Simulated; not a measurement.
# C2SeNH4, a composed functional: a self-consistent calculation at fixed positions

Program: an electronic-structure code (development build), plane waves with its own PAW datasets. The system is an isolated atom, molecule or cluster in a periodic box.

## Input

Lengths are in Å, energies in eV and positions fractional. Keys for the starting density, mixing and convergence are left out.

```yaml
crystal:
  lattice:
    - [13.218461, 0.0, 0.0]
    - [0.0, 13.335154, 0.0]
    - [0.0, 0.0, 11.580102]
  atoms:
    - { symbol: C, position: [0.492236684, 0.488151302, 0.517242302] }
    - { symbol: Se, position: [0.508139323, 0.634780691, 0.503614565], spin: 1.0 }
    - { symbol: "N", position: [0.562601089, 0.435684942, 0.590965683] }
    - { symbol: C, position: [0.422412451, 0.441701129, 0.461878615] }
    - { symbol: H, position: [0.633530466, 0.47078746, 0.578479783] }
    - { symbol: H, position: [0.57129362, 0.365219309, 0.557347118] }
    - { symbol: H, position: [0.413274281, 0.366610786, 0.467429034] }
    - { symbol: H, position: [0.366469534, 0.485260438, 0.409034317] }
kpoints:
  mp_grid: { grid: [1, 1, 1], shift: [0.0, 0.0, 0.0] }
magnetization:
  spin_polarized: true
scf:
  occupations: { method: gaussian, width: 0.0131 }
hamiltonian:
  pseudopotentials: { kind: paw }
  xc: { exchange: { rpw86: 0.27, rpbe: 0.73 }, correlation: lyp }
basis:
  ecutwfc: 420
```

## Result

- Free energy: -6437.7985 eV per cell, -804.7248 eV per atom (its zero depends on the PAW datasets)
- Energy extrapolated to zero smearing: -6437.7985 eV per cell
- Valence electrons: 33
- k-points at the start of the run: 1
- Spin: collinear
- Total spin moment of the cell: about 1.0 μB

Electrons near each atom are the smooth valence density's integral over a sphere (radii in Å: C 1.06, Se 1.40, N 1.02, H 0.66). The spheres may overlap, only waves up to 11 Å⁻¹ are summed, and the values aren't ionic charges. The spin moments are the program's own, from other spheres that don't overlap.

| Atom | Electrons | Spin moment, μB |
|---|---|---|
| C 1 | 4.62 | -0.01 |
| Se 2 | 14.87 | 0.23 |
| N 3 | 5.41 | 0.00 |
| C 4 | 4.74 | 0.04 |
| H 5 | 0.89 | 0.00 |
| H 6 | 0.96 | 0.00 |
| H 7 | 0.98 | 0.00 |
| H 8 | 0.83 | 0.00 |

Long-wave Fourier components of the smooth valence density, as its integral over the cell times exp(-iG·r), in electrons:

| h k l | d, Å | Re | Im |
|---|---|---|---|
| 0 1 0 | 13.335 | -25.6 | 6.55 |
| 1 0 0 | 13.219 | -30.5 | 0.55 |
| 0 0 1 | 11.580 | -30.6 | 2.63 |
| 1 1 0 | 9.388 | 22.9 | -7.16 |
| 1 -1 0 | 9.388 | 24.0 | 6.61 |
| 0 1 1 | 8.743 | 24.2 | -9.04 |
| 0 1 -1 | 8.743 | 22.9 | -4.54 |
| 1 0 1 | 8.710 | 26.0 | -2.78 |
| 1 0 -1 | 8.710 | 30.7 | 2.20 |
| 1 1 1 | 7.293 | -19.5 | 10.0 |
| 1 1 -1 | 7.293 | -22.6 | 4.26 |
| 1 -1 1 | 7.293 | -19.6 | -5.63 |
| 1 -1 -1 | 7.293 | -24.9 | -8.41 |
| 0 2 0 | 6.668 | 9.07 | -6.07 |

This state isn't known to be the ground state.
